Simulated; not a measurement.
# O2Cl2Cr2, HSE06: a self-consistent calculation at fixed positions

Program: an electronic-structure code (development build), plane waves with its own PAW datasets. The cell is a known structure type with other elements put in, at an estimated volume. It was generated, and needn't be a real material.

## Input

Lengths are in Å, energies in eV and positions fractional. Keys for the starting density, mixing and convergence are left out.

```yaml
crystal:
  lattice:
    - [3.751774, 0.0, 0.0]
    - [0.0, 3.330616, 0.0]
    - [0.0, 0.0, 7.972272]
  atoms:
    - { symbol: O, position: [0.75, 0.75, 0.9446] }
    - { symbol: O, position: [0.25, 0.25, 0.0554] }
    - { symbol: Cl, position: [0.25, 0.25, 0.66804] }
    - { symbol: Cl, position: [0.75, 0.75, 0.33196] }
    - { symbol: Cr, position: [0.25, 0.75, 0.88068], spin: 3.0 }
    - { symbol: Cr, position: [0.75, 0.25, 0.11932], spin: 3.0 }
kpoints:
  mp_grid: { grid: [3, 3, 1], shift: [0, 0, 0] }
magnetization:
  spin_polarized: true
scf:
  occupations: { method: cold, width: 0.0672 }
hamiltonian:
  pseudopotentials: { kind: paw }
  xc: hse06
basis:
  ecutwfc: 420
```

## Result

The hybrid ran on the mesh above. Its free energy and density were then corrected to a 5×5×3 mesh, by adding the change that a PBE run showed between the two meshes.

- Free energy: -10054.0495 eV per cell, -1675.6749 eV per atom (its zero depends on the PAW datasets)
- Valence electrons: 54
- k-points at the start of the run: 4
- Spin: collinear
- Total spin moment of the cell: about 6.0 μB

Electrons near each atom are the smooth valence density's integral over a sphere (radii in Å: O 0.95, Cl 1.28, Cr 1.40). The spheres may overlap, only waves up to 11 Å⁻¹ are summed, and the values aren't ionic charges. The spin moments are the program's own, from other spheres that don't overlap.

| Atom | Electrons | Spin moment, μB |
|---|---|---|
| O 1 | 5.77 | -0.01 |
| O 2 | 5.77 | -0.01 |
| Cl 3 | 6.26 | -0.03 |
| Cl 4 | 6.26 | -0.03 |
| Cr 5 | 13.53 | 2.47 |
| Cr 6 | 13.53 | 2.47 |

Long-wave Fourier components of the smooth valence density, as its integral over the cell times exp(-iG·r), in electrons:

| h k l | d, Å | Re | Im |
|---|---|---|---|
| 0 0 1 | 7.972 | 23.5 | 0.00 |
| 0 0 2 | 3.986 | 4.45 | 0.00 |
| 1 0 1 | 3.395 | 17.3 | 0.00 |
| 1 0 -1 | 3.395 | -17.3 | 0.00 |
| 0 1 1 | 3.073 | -9.49 | 0.00 |
| 0 1 -1 | 3.073 | 9.49 | 0.00 |
| 1 0 2 | 2.732 | 6.81 | 0.00 |
| 1 0 -2 | 2.732 | -6.81 | 0.00 |
| 0 0 3 | 2.657 | -0.74 | 0.00 |
| 0 1 2 | 2.556 | -26.2 | 0.00 |
| 0 1 -2 | 2.556 | 26.2 | 0.00 |
| 1 1 0 | 2.491 | 3.30 | 0.00 |
| 1 -1 0 | 2.491 | -3.30 | 0.00 |
| 1 1 1 | 2.377 | 6.57 | 0.00 |

This state isn't known to be the ground state. A hybrid can settle in a wrong state on a partly filled d or f shell, so these values are doubtful.
